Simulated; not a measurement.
# Sn3O3F3Sb, a composed functional: a self-consistent calculation at fixed positions

Program: an electronic-structure code (development build), plane waves with its own PAW datasets. The cell is a crystal's, with a point defect. It was generated, and needn't be a real material.

## Input

Lengths are in Å, energies in eV and positions fractional. Keys for the starting density, mixing and convergence are left out.

```yaml
crystal:
  lattice:
    - [5.978789, 3.395883, 1.532799]
    - [-6.073142, 3.534652, 1.586839]
    - [0.073001, -6.964942, 1.635211]
  atoms:
    - { symbol: Sn, position: [0.620196, 0.628058, 0.2554] }
    - { symbol: Sn, position: [0.237557, 0.615515, 0.60921] }
    - { symbol: Sn, position: [0.595839, 0.250076, 0.585312] }
    - { symbol: O, position: [0.190771, 0.190929, 0.974939] }
    - { symbol: O, position: [0.957311, 0.182077, 0.175431] }
    - { symbol: F, position: [0.352135, 0.481, 0.806517] }
    - { symbol: F, position: [0.827517, 0.352978, 0.476792] }
    - { symbol: F, position: [0.485915, 0.830556, 0.35278] }
    - { symbol: O, position: [0.663854, 0.668941, 0.66685] }
    - { symbol: Sb, position: [0.033111, 0.019322, 0.027152] }
kpoints:
  mp_grid: { grid: [4, 4, 4], shift: [0.0, 0.0, 0.5] }
magnetization:
  spin_polarized: false
scf:
  occupations: { method: cold, width: 0.0161 }
  lower_state_search: "off"
hamiltonian:
  pseudopotentials: { kind: paw }
  xc: { exchange: { slater: 0.77, pbe: 0.23 }, correlation: lyp }
basis:
  ecutwfc: 420
```

## Result

- Free energy: -27942.6748 eV per cell, -2794.2675 eV per atom (its zero depends on the PAW datasets)
- Energy extrapolated to zero smearing: -27942.6748 eV per cell
- Valence electrons: 96
- k-points at the start of the run: 32
- Spin: not polarised

Electrons near each atom are the smooth valence density's integral over a sphere (radii in Å: Sn 1.40, O 0.95, F 0.96, Sb 1.40). The spheres may overlap, only waves up to 11 Å⁻¹ are summed, and the values aren't ionic charges.

| Atom | Electrons |
|---|---|
| Sn 1 | 12.14 |
| Sn 2 | 12.22 |
| Sn 3 | 12.08 |
| O 4 | 6.07 |
| O 5 | 5.94 |
| F 6 | 6.66 |
| F 7 | 6.71 |
| F 8 | 6.67 |
| O 9 | 5.81 |
| Sb 10 | 16.11 |

Long-wave Fourier components of the smooth valence density, as its integral over the cell times exp(-iG·r), in electrons:

| h k l | d, Å | Re | Im |
|---|---|---|---|
| 0 1 -1 | 6.082 | 17.9 | 5.61 |
| 1 -1 0 | 6.025 | 15.8 | 12.9 |
| 1 0 -1 | 5.962 | 10.6 | -9.71 |
| 0 0 1 | 4.350 | -8.95 | 0.27 |
| 0 1 0 | 4.335 | -9.05 | -2.77 |
| 1 0 0 | 4.294 | -6.97 | 1.23 |
| 1 -1 1 | 3.529 | 34.6 | -3.77 |
| 1 -1 -1 | 3.525 | 26.5 | 8.38 |
| 1 -2 1 | 3.513 | -1.38 | 21.5 |
| 1 1 -1 | 3.488 | 26.3 | -10.8 |
| 1 1 -2 | 3.476 | -1.96 | 19.1 |
| 2 -1 -1 | 3.443 | -1.23 | -19.3 |
| 0 1 -2 | 3.064 | 18.7 | -19.8 |
| 1 -2 0 | 3.053 | 16.4 | -10.4 |

This state isn't known to be the ground state.
